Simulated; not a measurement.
# SrWSn3, LDA with spin-orbit coupling: a self-consistent calculation at fixed positions

Program: an electronic-structure code (development build), plane waves with its own PAW datasets. The cell is a known structure type with other elements put in, at an estimated volume. It was generated, and needn't be a real material.

## Input

Lengths are in Å, energies in eV and positions fractional. Keys for the starting density, mixing and convergence are left out.

```yaml
crystal:
  lattice:
    - [0.0, 4.79289794, 0.0]
    - [4.79289794, 0.0, 0.0]
    - [2.39644897, 2.39644897, -5.61839705]
  atoms:
    - { symbol: Sr, position: [0.0, 0.0, 0.0] }
    - { symbol: W, position: [0.642, 0.642, 0.716], spin: 1, spin_axis: [0.36523, 0.36523, -0.85628] }
    - { symbol: Sn, position: [0.745, 0.245, 0.51] }
    - { symbol: Sn, position: [0.245, 0.745, 0.51] }
    - { symbol: Sn, position: [0.409, 0.409, 0.182] }
kpoints:
  mp_grid: { grid: [4, 4, 3], shift: [0.5, 0.5, 0.5] }
magnetization:
  noncollinear: true
  spin_orbit: true
scf:
  occupations: { method: methfessel_paxton, width: 0.0569 }
hamiltonian:
  pseudopotentials: { kind: paw_fr }
  xc: lda
basis:
  ecutwfc: 420
```

## Result

- Free energy: -31242.6633 eV per cell, -6248.5327 eV per atom (its zero depends on the PAW datasets)
- Energy extrapolated to zero smearing: -31242.6633 eV per cell
- Valence electrons: 66
- k-points at the start of the run: 26
- Spin: spinor wavefunctions, with every site's spin moment under 0.01 μB

Electrons near each atom are the smooth valence density's integral over a sphere (radii in Å: Sr 1.40, W 1.40, Sn 1.40). The spheres may overlap, only waves up to 11 Å⁻¹ are summed, and the values aren't ionic charges.

| Atom | Electrons |
|---|---|
| Sr 1 | 8.01 |
| W 2 | 12.53 |
| Sn 3 | 12.46 |
| Sn 4 | 12.46 |
| Sn 5 | 12.46 |

Long-wave Fourier components of the smooth valence density, as its integral over the cell times exp(-iG·r), in electrons:

| h k l | d, Å | Re | Im |
|---|---|---|---|
| 0 0 1 | 5.618 | -13.3 | 2.13 |
| 0 1 0 | 4.409 | -8.80 | 2.28 |
| 0 1 1 | 4.409 | -8.81 | -2.28 |
| 1 0 0 | 4.409 | -8.80 | 2.28 |
| 1 0 1 | 4.409 | -8.81 | -2.28 |
| 1 1 1 | 3.389 | 4.54 | 0.00 |
| 1 -1 0 | 3.389 | 4.53 | 0.00 |
| 0 1 2 | 2.951 | 12.1 | 4.82 |
| 0 1 -1 | 2.951 | 12.1 | -4.82 |
| 1 0 2 | 2.951 | 12.1 | 4.82 |
| 1 0 -1 | 2.951 | 12.1 | -4.82 |
| 1 1 0 | 2.902 | 22.0 | 1.36 |
| 1 1 2 | 2.902 | 22.0 | -1.35 |
| 1 -1 1 | 2.902 | 22.0 | -1.36 |

This state isn't known to be the ground state.
